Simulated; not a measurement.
# W2Bi4, r2SCAN: a self-consistent calculation at fixed positions

Program: an electronic-structure code (development build), plane waves with its own PAW datasets. The cell is a known structure type with other elements put in, at an estimated volume. It was generated, and needn't be a real material.

## Input

Lengths are in Å, energies in eV and positions fractional. Keys for the starting density, mixing and convergence are left out.

```yaml
crystal:
  lattice:
    - [-3.204667, 3.204667, 2.741363]
    - [3.204667, -3.204667, 2.741363]
    - [3.204667, 3.204667, -2.741363]
  atoms:
    - { symbol: W, position: [0.25, 0.25, 0.0] }
    - { symbol: W, position: [0.75, 0.75, 0.0] }
    - { symbol: Bi, position: [0.6529, 0.1529, 0.8058] }
    - { symbol: Bi, position: [0.1529, 0.3471, 0.5] }
    - { symbol: Bi, position: [0.3471, 0.8471, 0.1942] }
    - { symbol: Bi, position: [0.8471, 0.6529, 0.5] }
kpoints:
  mp_grid: { grid: [4, 4, 4], shift: [0.5, 0.5, 0.5] }
magnetization:
  spin_polarized: false
scf:
  occupations: { method: fermi_dirac }
  lower_state_search: "off"
hamiltonian:
  pseudopotentials: { kind: paw }
  xc: r2scan
basis:
  ecutwfc: 500
```

## Result

- Free energy: -70431.3228 eV per cell, -11738.5538 eV per atom (its zero depends on the PAW datasets)
- Energy extrapolated to zero smearing: -70431.2786 eV per cell
- Valence electrons: 88
- k-points at the start of the run: 11
- Spin: not polarised

Electrons near each atom are the smooth valence density's integral over a sphere (radii in Å: W 1.40, Bi 1.40). The spheres may overlap, only waves up to 11 Å⁻¹ are summed, and the values aren't ionic charges.

| Atom | Electrons |
|---|---|
| W 1 | 12.87 |
| W 2 | 12.87 |
| Bi 3 | 13.26 |
| Bi 4 | 13.26 |
| Bi 5 | 13.26 |
| Bi 6 | 13.26 |

Long-wave Fourier components of the smooth valence density, as its integral over the cell times exp(-iG·r), in electrons:

| h k l | d, Å | Re | Im |
|---|---|---|---|
| 0 0 1 | 4.532 | 6.41 | 0.00 |
| 1 -1 0 | 4.532 | 6.41 | 0.00 |
| 1 -1 1 | 3.205 | 4.35 | 0.00 |
| 1 -1 -1 | 3.205 | 4.35 | 0.00 |
| 1 1 -1 | 2.741 | 15.1 | 0.00 |
| 0 1 1 | 2.540 | 19.9 | 0.00 |
| 0 1 -2 | 2.540 | -19.9 | 0.00 |
| 1 0 1 | 2.540 | -19.9 | 0.00 |
| 1 0 -2 | 2.540 | 19.9 | 0.00 |
| 1 -2 0 | 2.540 | -19.9 | 0.00 |
| 1 -2 1 | 2.540 | 19.9 | 0.00 |
| 2 -1 0 | 2.540 | 19.9 | 0.00 |
| 2 -1 -1 | 2.540 | -19.9 | 0.00 |
| 0 2 -1 | 2.346 | -18.1 | 0.00 |

This state isn't known to be the ground state.
